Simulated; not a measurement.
# Ru2O6Ca2, LDA +U: a self-consistent calculation at fixed positions

Program: an electronic-structure code (development build), plane waves with its own PAW datasets. The cell is a known structure type with other elements put in, at an estimated volume. It was generated, and needn't be a real material.

## Input

Lengths are in Å, energies in eV and positions fractional. Keys for the starting density, mixing and convergence are left out.

```yaml
crystal:
  lattice:
    - [3.88333018, 0.0, 0.0]
    - [0.0, 3.88333018, 0.0]
    - [0.0, 0.0, 7.76666037]
  atoms:
    - { symbol: Ru, position: [0.0, 0.0, 0.0], spin: 4.0 }
    - { symbol: Ru, position: [0.0, 0.0, 0.5], spin: 4.0 }
    - { symbol: O, position: [0.5, 0.0, 0.0] }
    - { symbol: O, position: [0.5, 0.0, 0.5] }
    - { symbol: O, position: [0.0, 0.5, 0.0] }
    - { symbol: O, position: [0.0, 0.5, 0.5] }
    - { symbol: O, position: [0.0, 0.0, 0.25] }
    - { symbol: O, position: [0.0, 0.0, 0.75] }
    - { symbol: Ca, position: [0.5, 0.5, 0.25] }
    - { symbol: Ca, position: [0.5, 0.5, 0.75] }
kpoints:
  mp_grid: { grid: [5, 5, 3], shift: [0.0, 0.0, 0.0] }
magnetization:
  spin_polarized: true
scf:
  occupations: { method: fermi_dirac, width: 0.0148 }
hamiltonian:
  pseudopotentials: { kind: paw }
  xc: lda
  hubbard:
    projectors: all-electron-ortho-atomic
    sites: [{ species: Ru, l: d, u_eff: 1.04 }]
basis:
  ecutwfc: 420
```

## Result

- Free energy: -18394.1218 eV per cell, -1839.4122 eV per atom (its zero depends on the PAW datasets)
- Energy extrapolated to zero smearing: -18394.1206 eV per cell
- Valence electrons: 88
- k-points at the start of the run: 12
- Spin: collinear
- Total spin moment of the cell: about 4.2 μB

Electrons near each atom are the smooth valence density's integral over a sphere (radii in Å: Ru 1.40, O 0.95, Ca 1.40). The spheres may overlap, only waves up to 11 Å⁻¹ are summed, and the values aren't ionic charges. The spin moments are the program's own, from other spheres that don't overlap.

| Atom | Electrons | Spin moment, μB |
|---|---|---|
| Ru 1 | 16.09 | 1.08 |
| Ru 2 | 16.09 | 1.08 |
| O 3 | 5.72 | 0.17 |
| O 4 | 5.72 | 0.17 |
| O 5 | 5.72 | 0.17 |
| O 6 | 5.72 | 0.17 |
| O 7 | 5.71 | 0.18 |
| O 8 | 5.71 | 0.18 |
| Ca 9 | 8.34 | 0.01 |
| Ca 10 | 8.34 | 0.01 |

Long-wave Fourier components of the smooth valence density, as the integral over the cell of the density times exp(-iG·r), in electrons:

| h k l | d, Å | Re | Im |
|---|---|---|---|
| 0 0 2 | 3.883 | 19.6 | 0.00 |
| 0 1 0 | 3.883 | 19.5 | 0.00 |
| 1 0 0 | 3.883 | 19.5 | 0.00 |
| 0 1 2 | 2.746 | 19.3 | 0.00 |
| 0 1 -2 | 2.746 | 19.3 | 0.00 |
| 1 0 2 | 2.746 | 19.3 | 0.00 |
| 1 0 -2 | 2.746 | 19.3 | 0.00 |
| 1 1 0 | 2.746 | 19.3 | 0.00 |
| 1 -1 0 | 2.746 | 19.3 | 0.00 |
| 1 1 2 | 2.242 | -15.4 | 0.00 |
| 1 1 -2 | 2.242 | -15.4 | 0.00 |
| 1 -1 2 | 2.242 | -15.4 | 0.00 |
| 1 -1 -2 | 2.242 | -15.4 | 0.00 |
| 0 0 4 | 1.942 | 34.9 | 0.00 |

This state isn't known to be the ground state.
